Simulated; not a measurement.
# Au2Sb4K2, r2SCAN: a self-consistent calculation at fixed positions

Program: an electronic-structure code (development build), plane waves with its own PAW datasets. The cell is a known structure type with other elements put in, then strained and with its atoms displaced. It was generated, and needn't be a real material.

## Input

Lengths are in Å, energies in eV and positions fractional. Keys for the starting density, mixing and convergence are left out.

```yaml
crystal:
  lattice:
    - [7.521085, -0.104549, 0.202963]
    - [-0.104549, 8.006993, 0.138834]
    - [0.096618, 0.06609, 3.658739]
  atoms:
    - { symbol: Au, position: [0.496253, 0.004104, 0.00901] }
    - { symbol: Au, position: [0.000867, 0.49885, 0.996876] }
    - { symbol: Sb, position: [0.348007, 0.154967, 0.511813] }
    - { symbol: Sb, position: [0.838869, 0.348708, 0.501411] }
    - { symbol: Sb, position: [0.653263, 0.847828, 0.501163] }
    - { symbol: Sb, position: [0.151279, 0.652364, 0.495501] }
    - { symbol: K, position: [0.998935, 0.997647, 0.998497] }
    - { symbol: K, position: [0.499422, 0.497447, 0.983837] }
kpoints:
  mp_grid: { grid: [3, 3, 5], shift: [0.5, 0.0, 0.5] }
magnetization:
  spin_polarized: false
scf:
  occupations: { method: methfessel_paxton, width: 0.0839 }
  lower_state_search: "off"
hamiltonian:
  pseudopotentials: { kind: paw }
  xc: r2scan
basis:
  ecutwfc: 500
```

## Result

- Free energy: -55407.0411 eV per cell, -6925.8801 eV per atom (its zero depends on the PAW datasets)
- Energy extrapolated to zero smearing: -55407.0405 eV per cell
- Valence electrons: 116
- k-points at the start of the run: 23
- Spin: not polarised

Electrons near each atom are the smooth valence density's integral over a sphere (radii in Å: Au 1.40, Sb 1.40, K 1.40). The spheres may overlap, only waves up to 11 Å⁻¹ are summed, and the values aren't ionic charges.

| Atom | Electrons |
|---|---|
| Au 1 | 18.30 |
| Au 2 | 18.38 |
| Sb 3 | 13.31 |
| Sb 4 | 13.29 |
| Sb 5 | 13.25 |
| Sb 6 | 13.33 |
| K 7 | 7.90 |
| K 8 | 7.90 |

Long-wave Fourier components of the smooth valence density, as its integral over the cell times exp(-iG·r), in electrons:

| h k l | d, Å | Re | Im |
|---|---|---|---|
| 0 1 0 | 8.001 | -0.25 | -0.68 |
| 1 0 0 | 7.511 | -0.51 | 0.05 |
| 1 -1 0 | 5.555 | -34.4 | -1.57 |
| 1 1 0 | 5.400 | -33.9 | 0.87 |
| 0 2 0 | 4.000 | 26.1 | 0.04 |
| 2 0 0 | 3.756 | 24.4 | 0.19 |
| 0 0 1 | 3.653 | -2.38 | 0.79 |
| 1 -2 0 | 3.573 | 31.7 | -0.52 |
| 1 2 0 | 3.490 | -30.4 | 0.26 |
| 2 -1 0 | 3.437 | -29.5 | 0.54 |
| 0 1 1 | 3.370 | 1.04 | -1.33 |
| 2 1 0 | 3.363 | 30.0 | 1.28 |
| 1 0 1 | 3.357 | 0.61 | -0.85 |
| 0 1 -1 | 3.278 | -0.64 | 0.54 |

This state isn't known to be the ground state.
